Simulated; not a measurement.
# F6KYCs2, r2SCAN: a self-consistent calculation at fixed positions

Program: an electronic-structure code (development build), plane waves with its own PAW datasets. The cell is strained, with displaced atoms. It was generated, and needn't be a real material.

## Input

Lengths are in Å, energies in eV and positions fractional. Keys for the starting density, mixing and convergence are left out.

```yaml
crystal:
  lattice:
    - [-0.080775, 4.678261, 4.77456]
    - [4.672092, -0.028806, 4.72259]
    - [4.727376, 4.681576, -0.08409]
  atoms:
    - { symbol: F, position: [0.776275, 0.212601, 0.235215] }
    - { symbol: F, position: [0.228487, 0.76112, 0.224163] }
    - { symbol: F, position: [0.216878, 0.776622, 0.780051] }
    - { symbol: F, position: [0.811045, 0.178427, 0.784159] }
    - { symbol: F, position: [0.218294, 0.210936, 0.791453] }
    - { symbol: F, position: [0.740791, 0.780117, 0.222704] }
    - { symbol: K, position: [0.494819, 0.510267, 0.493666] }
    - { symbol: "Y", position: [0.007051, 0.007959, 0.993283] }
    - { symbol: Cs, position: [0.235738, 0.255732, 0.244599] }
    - { symbol: Cs, position: [0.751655, 0.76354, 0.770956] }
kpoints:
  mp_grid: { grid: [3, 4, 3], shift: [0.5, 0.0, 0.5] }
magnetization:
  spin_polarized: false
scf:
  occupations: { method: methfessel_paxton, width: 0.0249 }
  lower_state_search: "off"
hamiltonian:
  pseudopotentials: { kind: paw }
  xc: r2scan
basis:
  ecutwfc: 500
```

## Result

- Free energy: -21650.1883 eV per cell, -2165.0188 eV per atom (its zero depends on the PAW datasets)
- Energy extrapolated to zero smearing: -21650.1883 eV per cell
- Valence electrons: 80
- k-points at the start of the run: 19
- Spin: not polarised

Electrons near each atom are the smooth valence density's integral over a sphere (radii in Å: F 0.96, K 1.40, Y 1.40, Cs 1.40). The spheres may overlap, only waves up to 11 Å⁻¹ are summed, and the values aren't ionic charges.

| Atom | Electrons |
|---|---|
| F 1 | 6.75 |
| F 2 | 6.75 |
| F 3 | 6.75 |
| F 4 | 6.81 |
| F 5 | 6.78 |
| F 6 | 6.72 |
| K 7 | 7.87 |
| Y 8 | 9.54 |
| Cs 9 | 6.67 |
| Cs 10 | 6.68 |

Long-wave Fourier components of the smooth valence density, as its integral over the cell times exp(-iG·r), in electrons:

| h k l | d, Å | Re | Im |
|---|---|---|---|
| 0 0 1 | 5.528 | 9.29 | -0.37 |
| 1 0 0 | 5.523 | 8.45 | -0.80 |
| 0 1 0 | 5.445 | 10.2 | 0.97 |
| 1 1 1 | 5.401 | 4.57 | -0.11 |
| 1 1 0 | 4.789 | 17.1 | -1.07 |
| 0 1 1 | 4.739 | 17.2 | 3.06 |
| 1 0 1 | 4.694 | 17.8 | 3.07 |
| 1 0 -1 | 3.418 | 8.49 | -3.81 |
| 0 1 -1 | 3.364 | 9.50 | -3.28 |
| 1 -1 0 | 3.344 | 9.68 | 5.77 |
| 2 1 1 | 3.341 | 8.43 | -2.11 |
| 1 1 2 | 3.326 | 7.83 | 0.47 |
| 1 2 1 | 3.321 | 7.67 | -1.18 |
| 1 1 -1 | 2.907 | -1.63 | -1.11 |

This state isn't known to be the ground state.
